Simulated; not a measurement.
# Lu4In4Rh4, r2SCAN: a self-consistent calculation at fixed positions

Program: an electronic-structure code (development build), plane waves with its own PAW datasets. The cell is strained, with displaced atoms. It was generated, and needn't be a real material.

## Input

Lengths are in Å, energies in eV and positions fractional. Keys for the starting density, mixing and convergence are left out.

```yaml
crystal:
  lattice:
    - [7.038259, -0.012844, -0.00155]
    - [-0.007687, 4.211813, -0.005697]
    - [-0.001904, -0.011696, 8.630313]
  atoms:
    - { symbol: Lu, position: [0.040539, 0.27658, 0.822693] }
    - { symbol: Lu, position: [0.452619, 0.750735, 0.334987] }
    - { symbol: Lu, position: [0.554825, 0.226832, 0.682354] }
    - { symbol: Lu, position: [0.982611, 0.775863, 0.165632] }
    - { symbol: In, position: [0.129863, 0.247345, 0.437513] }
    - { symbol: In, position: [0.354455, 0.780806, 0.920935] }
    - { symbol: In, position: [0.643336, 0.233399, 0.053811] }
    - { symbol: In, position: [0.851163, 0.750977, 0.561686] }
    - { symbol: Rh, position: [0.768828, 0.22781, 0.367678] }
    - { symbol: Rh, position: [0.756607, 0.763145, 0.861909] }
    - { symbol: Rh, position: [0.238378, 0.299528, 0.157334] }
    - { symbol: Rh, position: [0.236616, 0.763738, 0.620496] }
kpoints:
  mp_grid: { grid: [3, 4, 2], shift: [0.0, 0.0, 0.5] }
magnetization:
  spin_polarized: false
scf:
  occupations: { method: gaussian, width: 0.0749 }
  lower_state_search: "off"
hamiltonian:
  pseudopotentials: { kind: paw }
  xc: r2scan
basis:
  ecutwfc: 500
```

## Result

- Free energy: -107092.0622 eV per cell, -8924.3385 eV per atom (its zero depends on the PAW datasets)
- Energy extrapolated to zero smearing: -107092.0532 eV per cell
- Valence electrons: 220
- k-points at the start of the run: 12
- Spin: not polarised

Electrons near each atom are the smooth valence density's integral over a sphere (radii in Å: Lu 1.40, In 1.40, Rh 1.40). The spheres may overlap, only waves up to 11 Å⁻¹ are summed, and the values aren't ionic charges.

| Atom | Electrons |
|---|---|
| Lu 1 | 22.81 |
| Lu 2 | 22.79 |
| Lu 3 | 22.81 |
| Lu 4 | 22.85 |
| In 5 | 11.75 |
| In 6 | 11.58 |
| In 7 | 11.55 |
| In 8 | 11.68 |
| Rh 9 | 16.32 |
| Rh 10 | 16.37 |
| Rh 11 | 16.37 |
| Rh 12 | 16.36 |

Long-wave Fourier components of the smooth valence density, as the integral over the cell of the density times exp(-iG·r), in electrons:

| h k l | d, Å | Re | Im |
|---|---|---|---|
| 0 0 1 | 8.630 | -3.03 | 1.69 |
| 1 0 0 | 7.038 | 6.99 | -1.51 |
| 1 0 -1 | 5.456 | 20.7 | 3.66 |
| 1 0 1 | 5.453 | 6.14 | -1.78 |
| 0 0 2 | 4.315 | -26.8 | 3.92 |
| 0 1 0 | 4.212 | 6.05 | 0.78 |
| 0 1 -1 | 3.789 | -17.9 | -1.48 |
| 0 1 1 | 3.781 | 13.3 | 0.32 |
| 1 0 -2 | 3.679 | 13.8 | 8.34 |
| 1 0 2 | 3.678 | -13.1 | -1.29 |
| 1 -1 0 | 3.620 | -9.85 | 8.18 |
| 1 1 0 | 3.608 | 1.65 | 5.48 |
| 2 0 0 | 3.519 | 9.04 | -6.87 |
| 1 -1 1 | 3.341 | 19.9 | -9.16 |

This state isn't known to be the ground state.
